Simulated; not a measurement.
# PtC3, a composed functional: a self-consistent calculation at fixed positions

Program: an electronic-structure code (development build), plane waves with its own PAW datasets. The cell is a known structure type with other elements put in, then strained and with its atoms displaced. It was generated, and needn't be a real material.

## Input

Lengths are in Å, energies in eV and positions fractional. Keys for the starting density, mixing and convergence are left out.

```yaml
crystal:
  lattice:
    - [3.382844, -0.051084, 0.028287]
    - [-0.051084, 3.259545, -0.010971]
    - [0.028287, -0.010971, 3.452963]
  atoms:
    - { symbol: Pt, position: [0.010752, 0.012603, 0.021171] }
    - { symbol: C, position: [0.003372, 0.511888, 0.513265] }
    - { symbol: C, position: [0.504431, 0.016018, 0.495945] }
    - { symbol: C, position: [0.492766, 0.496036, 0.981456] }
kpoints:
  mp_grid: { grid: [5, 6, 5], shift: [0.5, 0.5, 0.5] }
magnetization:
  spin_polarized: false
scf:
  occupations: { method: fermi_dirac, width: 0.0997 }
  lower_state_search: "off"
hamiltonian:
  pseudopotentials: { kind: paw }
  xc: { exchange: r2scan, correlation: pbesol }
basis:
  ecutwfc: 500
```

## Result

- Free energy: -13293.8465 eV per cell, -3323.4616 eV per atom (its zero depends on the PAW datasets)
- Energy extrapolated to zero smearing: -13293.8248 eV per cell
- Valence electrons: 30
- k-points at the start of the run: 75
- Spin: not polarised

Electrons near each atom are the smooth valence density's integral over a sphere (radii in Å: Pt 1.40, C 1.06). The spheres may overlap, only waves up to 11 Å⁻¹ are summed, and the values aren't ionic charges.

| Atom | Electrons |
|---|---|
| Pt 1 | 17.14 |
| C 2 | 3.36 |
| C 3 | 3.33 |
| C 4 | 3.39 |

Long-wave Fourier components of the smooth valence density, as its integral over the cell times exp(-iG·r), in electrons:

| h k l | d, Å | Re | Im |
|---|---|---|---|
| 0 0 1 | 3.453 | 9.47 | -1.17 |
| 1 0 0 | 3.381 | 9.42 | -0.90 |
| 0 1 0 | 3.258 | 9.15 | -1.03 |
| 1 0 1 | 2.436 | 6.80 | -1.83 |
| 1 0 -1 | 2.396 | 6.79 | 0.48 |
| 1 -1 0 | 2.383 | 6.78 | -0.07 |
| 0 1 -1 | 2.377 | 6.76 | 0.80 |
| 0 1 1 | 2.362 | 6.51 | -2.10 |
| 1 1 0 | 2.311 | 6.44 | -0.77 |
| 1 -1 1 | 1.976 | 9.40 | -0.57 |
| 1 -1 -1 | 1.947 | 9.08 | 0.99 |
| 1 1 1 | 1.927 | 8.68 | -1.79 |
| 1 1 -1 | 1.915 | 8.83 | -0.29 |
| 0 0 2 | 1.726 | 6.73 | -1.21 |

This state isn't known to be the ground state.
